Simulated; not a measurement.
# CCl4, r2SCAN: a self-consistent calculation at fixed positions

Program: an electronic-structure code (development build), plane waves with its own PAW datasets. The system is an isolated atom, molecule or cluster in a periodic box.

## Input

Lengths are in Å, energies in eV and positions fractional. Keys for the starting density, mixing and convergence are left out.

```yaml
crystal:
  lattice:
    - [10.94373, 0.0, 0.0]
    - [0.0, 10.940392, 0.0]
    - [0.0, 0.0, 10.67929]
  atoms:
    - { symbol: C, position: [0.4987445, 0.47853371, 0.437921152] }
    - { symbol: Cl, position: [0.485729867, 0.495039212, 0.619859975] }
    - { symbol: Cl, position: [0.629045515, 0.436486624, 0.390610104] }
    - { symbol: Cl, position: [0.370954485, 0.371067661, 0.394809606] }
    - { symbol: Cl, position: [0.455210101, 0.628932339, 0.380140025] }
kpoints:
  mp_grid: { grid: [1, 1, 1], shift: [0.0, 0.0, 0.0] }
magnetization:
  spin_polarized: false
scf:
  occupations: { method: gaussian, width: 0.0433 }
  lower_state_search: "off"
hamiltonian:
  pseudopotentials: { kind: paw }
  xc: r2scan
basis:
  ecutwfc: 500
```

## Result

- Free energy: -4586.1613 eV per cell, -917.2323 eV per atom (its zero depends on the PAW datasets)
- Energy extrapolated to zero smearing: -4586.1613 eV per cell
- Valence electrons: 32
- k-points at the start of the run: 1
- Spin: not polarised

Electrons near each atom are the smooth valence density's integral over a sphere (radii in Å: C 1.06, Cl 1.28). The spheres may overlap, only waves up to 11 Å⁻¹ are summed, and the values aren't ionic charges.

| Atom | Electrons |
|---|---|
| C 1 | 4.13 |
| Cl 2 | 6.18 |
| Cl 3 | 6.59 |
| Cl 4 | 6.23 |
| Cl 5 | 6.29 |

Long-wave Fourier components of the smooth valence density, as its integral over the cell times exp(-iG·r), in electrons:

| h k l | d, Å | Re | Im |
|---|---|---|---|
| 1 0 0 | 10.944 | -25.9 | -2.57 |
| 0 1 0 | 10.940 | -25.6 | -3.25 |
| 0 0 1 | 10.679 | -23.4 | -9.55 |
| 1 1 0 | 7.737 | 20.6 | 1.99 |
| 1 -1 0 | 7.737 | 21.3 | -0.28 |
| 1 0 1 | 7.643 | 18.2 | 8.39 |
| 1 0 -1 | 7.643 | 19.8 | -4.68 |
| 0 1 1 | 7.642 | 17.6 | 8.95 |
| 0 1 -1 | 7.642 | 20.1 | -3.55 |
| 1 1 1 | 6.266 | -15.2 | -5.65 |
| 1 1 -1 | 6.266 | -14.9 | 2.25 |
| 1 -1 1 | 6.266 | -16.0 | -3.56 |
| 1 -1 -1 | 6.266 | -15.5 | 4.59 |
| 2 0 0 | 5.472 | 13.0 | 4.11 |

This state isn't known to be the ground state.
